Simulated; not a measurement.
# HClFe2Al2, r2SCAN: a self-consistent calculation at fixed positions

Program: an electronic-structure code (development build), plane waves with its own PAW datasets. The cell is a stack of two films. It was generated, and needn't be a real material.

## Input

Lengths are in Å, energies in eV and positions fractional. Keys for the starting density, mixing and convergence are left out.

```yaml
crystal:
  lattice:
    - [3.289069, 0.067226, 0.06659]
    - [0.992131, 3.027463, 0.239375]
    - [0.17892, 0.641153, 9.067153]
  atoms:
    - { symbol: H, position: [0.390005, 0.91271, 0.312845] }
    - { symbol: Cl, position: [0.689861, 0.288958, 0.107199] }
    - { symbol: Fe, position: [0.152924, 0.592212, 0.525821], spin: 4.0 }
    - { symbol: Fe, position: [0.155196, 0.610105, 0.790998], spin: 4.0 }
    - { symbol: Al, position: [0.655612, 0.144796, 0.652664] }
    - { symbol: Al, position: [0.660484, 0.147929, 0.925681] }
kpoints:
  mp_grid: { grid: [6, 6, 2], shift: [0.0, 0.5, 0.5] }
magnetization:
  spin_polarized: true
scf:
  occupations: { method: gaussian, width: 0.0518 }
hamiltonian:
  pseudopotentials: { kind: paw }
  xc: r2scan
basis:
  ecutwfc: 500
```

## Result

- Free energy: -11146.8365 eV per cell, -1857.8061 eV per atom (its zero depends on the PAW datasets)
- Energy extrapolated to zero smearing: -11146.8353 eV per cell
- Valence electrons: 46
- k-points at the start of the run: 36
- Spin: collinear
- Total spin moment of the cell: about 4.5 μB

Electrons near each atom are the smooth valence density's integral over a sphere (radii in Å: H 0.66, Cl 1.28, Fe 1.40, Al 1.40). The spheres may overlap, only waves up to 11 Å⁻¹ are summed, and the values aren't ionic charges. The spin moments are the program's own, from other spheres that don't overlap.

| Atom | Electrons | Spin moment, μB |
|---|---|---|
| H 1 | 0.51 | -0.07 |
| Cl 2 | 6.48 | 0.01 |
| Fe 3 | 15.55 | 2.57 |
| Fe 4 | 16.19 | 1.90 |
| Al 5 | 3.03 | -0.05 |
| Al 6 | 3.51 | -0.01 |

Long-wave Fourier components of the smooth valence density, as its integral over the cell times exp(-iG·r), in electrons:

| h k l | d, Å | Re | Im |
|---|---|---|---|
| 0 0 1 | 8.992 | -5.73 | 15.6 |
| 0 0 2 | 4.496 | 1.71 | -2.25 |
| 1 0 0 | 3.104 | 10.6 | -15.2 |
| 0 0 3 | 2.997 | -18.3 | -5.11 |
| 0 1 0 | 2.984 | -18.0 | 9.53 |
| 0 1 1 | 2.961 | -2.97 | -16.9 |
| 1 0 -1 | 2.942 | -17.2 | 1.42 |
| 1 0 1 | 2.927 | 6.12 | 17.6 |
| 0 1 -1 | 2.719 | 14.8 | 2.73 |
| 0 1 2 | 2.667 | -6.18 | -1.49 |
| 1 1 0 | 2.626 | 3.65 | 21.4 |
| 1 1 1 | 2.605 | -9.57 | -7.55 |
| 1 0 -2 | 2.564 | -3.62 | -1.16 |
| 1 0 2 | 2.545 | 4.58 | 1.88 |

This state isn't known to be the ground state.
